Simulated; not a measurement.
# O6Sr2Fe2, PBEsol +U: a self-consistent calculation at fixed positions

Program: an electronic-structure code (development build), plane waves with its own PAW datasets. The cell is a known structure type with other elements put in, at an estimated volume. It was generated, and needn't be a real material.

## Input

Lengths are in Å, energies in eV and positions fractional. Keys for the starting density, mixing and convergence are left out.

```yaml
crystal:
  lattice:
    - [5.47244381, 0.0, 0.0]
    - [-2.7362219, 4.73927925, 0.0]
    - [0.0, 0.0, 4.62331283]
  atoms:
    - { symbol: O, position: [0.1495, 0.299, 0.25] }
    - { symbol: O, position: [0.8505, 0.1495, 0.75] }
    - { symbol: O, position: [0.701, 0.8505, 0.25] }
    - { symbol: O, position: [0.8505, 0.701, 0.75] }
    - { symbol: O, position: [0.1495, 0.8505, 0.25] }
    - { symbol: O, position: [0.299, 0.1495, 0.75] }
    - { symbol: Sr, position: [0.3333, 0.6667, 0.75] }
    - { symbol: Sr, position: [0.6666, 0.3333, 0.25] }
    - { symbol: Fe, position: [0.0, 0.0, 0.0], spin: 4.0 }
    - { symbol: Fe, position: [0.0, 0.0, 0.5], spin: 4.0 }
kpoints:
  mp_grid: { grid: [4, 4, 4], shift: [0.0, 0.0, 0.0] }
magnetization:
  spin_polarized: true
scf:
  occupations: { method: fermi_dirac }
hamiltonian:
  pseudopotentials: { kind: paw }
  xc: pbesol
  hubbard:
    projectors: all-electron-ortho-atomic
    sites:
      - { species: Fe, l: d, u_eff: 4.91 }
      - { species: O, l: p, u_eff: 0.0 }
    v: [{ species: [Fe, O], l: [d, p], v: 0.36, r_cut: 2.194 }]
basis:
  ecutwfc: 420
```

## Result

- Free energy: -19245.7092 eV per cell, -1924.5709 eV per atom (its zero depends on the PAW datasets)
- Energy extrapolated to zero smearing: -19245.7092 eV per cell
- Valence electrons: 88
- k-points at the start of the run: 36 (the crystal's symmetry wasn't imposed)
- Spin: collinear
- Total spin moment of the cell: about 4.0 μB

Electrons near each atom are the smooth valence density's integral over a sphere (radii in Å: O 0.95, Sr 1.40, Fe 1.40). The spheres may overlap, only waves up to 11 Å⁻¹ are summed, and the values aren't ionic charges. The spin moments are the program's own, from other spheres that don't overlap.

| Atom | Electrons | Spin moment, μB |
|---|---|---|
| O 1 | 5.73 | 0.00 |
| O 2 | 5.73 | 0.00 |
| O 3 | 5.73 | -0.01 |
| O 4 | 5.73 | 0.00 |
| O 5 | 5.73 | 0.00 |
| O 6 | 5.73 | -0.01 |
| Sr 7 | 7.98 | 0.01 |
| Sr 8 | 7.98 | 0.01 |
| Fe 9 | 18.22 | 1.74 |
| Fe 10 | 18.20 | 1.80 |

Long-wave Fourier components of the smooth valence density, as the integral over the cell of the density times exp(-iG·r), in electrons:

| h k l | d, Å | Re | Im |
|---|---|---|---|
| 0 1 0 | 4.739 | 29.7 | 0.00 |
| 1 0 0 | 4.739 | 29.7 | 0.00 |
| 1 -1 0 | 4.739 | 29.7 | 0.00 |
| 0 1 1 | 3.309 | -2.58 | 0.00 |
| 0 1 -1 | 3.309 | 2.63 | 0.00 |
| 1 0 1 | 3.309 | 2.72 | 0.00 |
| 1 0 -1 | 3.309 | -2.64 | 0.00 |
| 1 -1 1 | 3.309 | -2.57 | 0.00 |
| 1 -1 -1 | 3.309 | 2.63 | 0.00 |
| 1 1 0 | 2.736 | 21.9 | 0.00 |
| 1 -2 0 | 2.736 | 21.9 | 0.00 |
| 2 -1 0 | 2.736 | 21.9 | 0.01 |
| 0 2 0 | 2.370 | 5.49 | 0.00 |
| 2 0 0 | 2.370 | 5.51 | 0.00 |

This state isn't known to be the ground state.
